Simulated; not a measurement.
# In2Si2O7Sc3SnB, PBE: a self-consistent calculation at fixed positions

Program: an electronic-structure code (development build), plane waves with its own PAW datasets. The cell is a stack of two films. It was generated, and needn't be a real material.

## Input

Lengths are in Å, energies in eV and positions fractional. Keys for the starting density, mixing and convergence are left out.

```yaml
crystal:
  lattice:
    - [4.725229, 0.000493, 0.008359]
    - [0.377307, -4.967518, 0.000193]
    - [0.018951, 0.001006, 10.588877]
  atoms:
    - { symbol: In, position: [0.522845, 0.369177, 0.433066] }
    - { symbol: In, position: [0.405794, 0.145607, 0.107177] }
    - { symbol: Si, position: [0.096936, 0.923634, 0.385791] }
    - { symbol: Si, position: [0.833089, 0.599163, 0.15597] }
    - { symbol: O, position: [0.975041, 0.767117, 0.271488] }
    - { symbol: O, position: [0.825494, 0.039883, 0.484041] }
    - { symbol: O, position: [0.099784, 0.471747, 0.055374] }
    - { symbol: O, position: [0.328289, 0.721598, 0.481941] }
    - { symbol: O, position: [0.667712, 0.394701, 0.229458] }
    - { symbol: O, position: [0.608885, 0.788161, 0.057683] }
    - { symbol: O, position: [0.266336, 0.128689, 0.311871] }
    - { symbol: Sc, position: [0.283458, 0.50805, 0.646068] }
    - { symbol: Sc, position: [0.284245, 0.016588, 0.847676] }
    - { symbol: Sc, position: [0.793464, 0.003465, 0.652123] }
    - { symbol: Sn, position: [0.79363, 0.514515, 0.842772] }
    - { symbol: B, position: [0.271895, 0.013474, 0.649339] }
kpoints:
  mp_grid: { grid: [4, 4, 2], shift: [0.0, 0.5, 0.0] }
magnetization:
  spin_polarized: false
scf:
  occupations: { method: fermi_dirac }
  lower_state_search: "off"
hamiltonian:
  pseudopotentials: { kind: paw }
  xc: pbe
basis:
  ecutwfc: 420
```

## Result

- Free energy: -29030.2469 eV per cell, -1814.3904 eV per atom (its zero depends on the PAW datasets)
- Energy extrapolated to zero smearing: -29030.1527 eV per cell
- Valence electrons: 126
- k-points at the start of the run: 16
- Spin: not polarised

Electrons near each atom are the smooth valence density's integral over a sphere (radii in Å: In 1.40, Si 1.40, O 0.95, Sc 1.40, Sn 1.40, B 1.15). The spheres may overlap, only waves up to 11 Å⁻¹ are summed, and the values aren't ionic charges.

| Atom | Electrons |
|---|---|
| In 1 | 11.73 |
| In 2 | 11.57 |
| Si 3 | 7.02 |
| Si 4 | 6.81 |
| O 5 | 6.00 |
| O 6 | 5.90 |
| O 7 | 5.69 |
| O 8 | 5.81 |
| O 9 | 5.89 |
| O 10 | 5.74 |
| O 11 | 5.89 |
| Sc 12 | 9.77 |
| Sc 13 | 9.60 |
| Sc 14 | 10.20 |
| Sn 15 | 12.17 |
| B 16 | 2.78 |

Long-wave Fourier components of the smooth valence density, as its integral over the cell times exp(-iG·r), in electrons:

| h k l | d, Å | Re | Im |
|---|---|---|---|
| 0 0 1 | 10.589 | -5.90 | -1.72 |
| 0 0 2 | 5.294 | -0.46 | -3.72 |
| 0 1 0 | 4.968 | -0.52 | -6.71 |
| 1 0 0 | 4.712 | -11.8 | -3.20 |
| 0 1 -1 | 4.498 | 2.02 | 0.80 |
| 0 1 1 | 4.497 | -9.62 | 1.10 |
| 1 0 1 | 4.311 | -0.05 | 7.56 |
| 1 0 -1 | 4.299 | 3.59 | -4.50 |
| 0 1 -2 | 3.623 | -0.54 | 4.89 |
| 0 1 2 | 3.622 | 0.05 | -2.82 |
| 1 1 0 | 3.555 | -3.38 | 5.24 |
| 0 0 3 | 3.530 | -7.44 | -9.30 |
| 1 0 2 | 3.526 | -12.6 | 0.31 |
| 1 0 -2 | 3.514 | -7.32 | -6.29 |

This state isn't known to be the ground state.
